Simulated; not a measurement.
# Ga7As2Mg2, PBE with spin-orbit coupling: a self-consistent calculation at fixed positions

Program: an electronic-structure code (development build), plane waves with its own PAW datasets. The cell is a known structure type with other elements put in, at an estimated volume. It was generated, and needn't be a real material.

## Input

Lengths are in Å, energies in eV and positions fractional. Keys for the starting density, mixing and convergence are left out.

```yaml
crystal:
  lattice:
    - [3.779296, 4.883122, 0.0]
    - [3.779296, -4.883122, 0.0]
    - [1.31117, 0.0, -5.306146]
  atoms:
    - { symbol: Ga, position: [0.395, 0.065, 0.292] }
    - { symbol: Ga, position: [0.935, 0.605, 0.708] }
    - { symbol: Ga, position: [0.605, 0.935, 0.708] }
    - { symbol: Ga, position: [0.065, 0.395, 0.292] }
    - { symbol: As, position: [0.23, 0.23, 0.108] }
    - { symbol: As, position: [0.77, 0.77, 0.892] }
    - { symbol: Ga, position: [0.406, 0.406, 0.761] }
    - { symbol: Ga, position: [0.594, 0.594, 0.239] }
    - { symbol: Ga, position: [0.0, 0.0, 0.0] }
    - { symbol: Mg, position: [0.303, 0.697, 0.5] }
    - { symbol: Mg, position: [0.697, 0.303, 0.5] }
kpoints:
  mp_grid: { grid: [3, 3, 4], shift: [0.0, 0.0, 0.0] }
magnetization:
  noncollinear: true
  spin_orbit: true
scf:
  occupations: { method: cold, width: 0.0241 }
hamiltonian:
  pseudopotentials: { kind: paw_fr }
  xc: pbe
basis:
  ecutwfc: 420
```

## Result

- Free energy: -40018.5323 eV per cell, -3638.0484 eV per atom (its zero depends on the PAW datasets)
- Energy extrapolated to zero smearing: -40018.5324 eV per cell
- Valence electrons: 141
- k-points at the start of the run: 14
- Spin: spinor wavefunctions, with every site's spin moment under 0.01 μB

Electrons near each atom are the smooth valence density's integral over a sphere (radii in Å: Ga 1.40, As 1.40, Mg 1.40). The spheres may overlap, only waves up to 11 Å⁻¹ are summed, and the values aren't ionic charges.

| Atom | Electrons |
|---|---|
| Ga 1 | 12.87 |
| Ga 2 | 12.87 |
| Ga 3 | 12.87 |
| Ga 4 | 12.87 |
| As 5 | 16.12 |
| As 6 | 16.12 |
| Ga 7 | 12.57 |
| Ga 8 | 12.57 |
| Ga 9 | 13.09 |
| Mg 10 | 9.74 |
| Mg 11 | 9.74 |

Long-wave Fourier components of the smooth valence density, as its integral over the cell times exp(-iG·r), in electrons:

| h k l | d, Å | Re | Im |
|---|---|---|---|
| 0 1 0 | 5.867 | -7.25 | 0.00 |
| 1 0 0 | 5.867 | -7.25 | 0.00 |
| 0 0 1 | 5.306 | 3.66 | 0.00 |
| 1 -1 0 | 4.883 | 23.6 | 0.00 |
| 0 1 1 | 4.375 | -7.63 | 0.00 |
| 1 0 1 | 4.375 | -7.63 | 0.00 |
| 1 1 0 | 3.669 | -27.6 | 0.00 |
| 0 1 -1 | 3.606 | 37.7 | 0.00 |
| 1 0 -1 | 3.606 | 37.7 | 0.00 |
| 1 -1 1 | 3.593 | 45.8 | 0.00 |
| 1 -1 -1 | 3.593 | 45.8 | 0.00 |
| 1 1 1 | 3.427 | -42.4 | 0.00 |
| 1 -2 0 | 2.976 | 3.98 | 0.00 |
| 2 -1 0 | 2.976 | 3.98 | 0.00 |

This state isn't known to be the ground state.
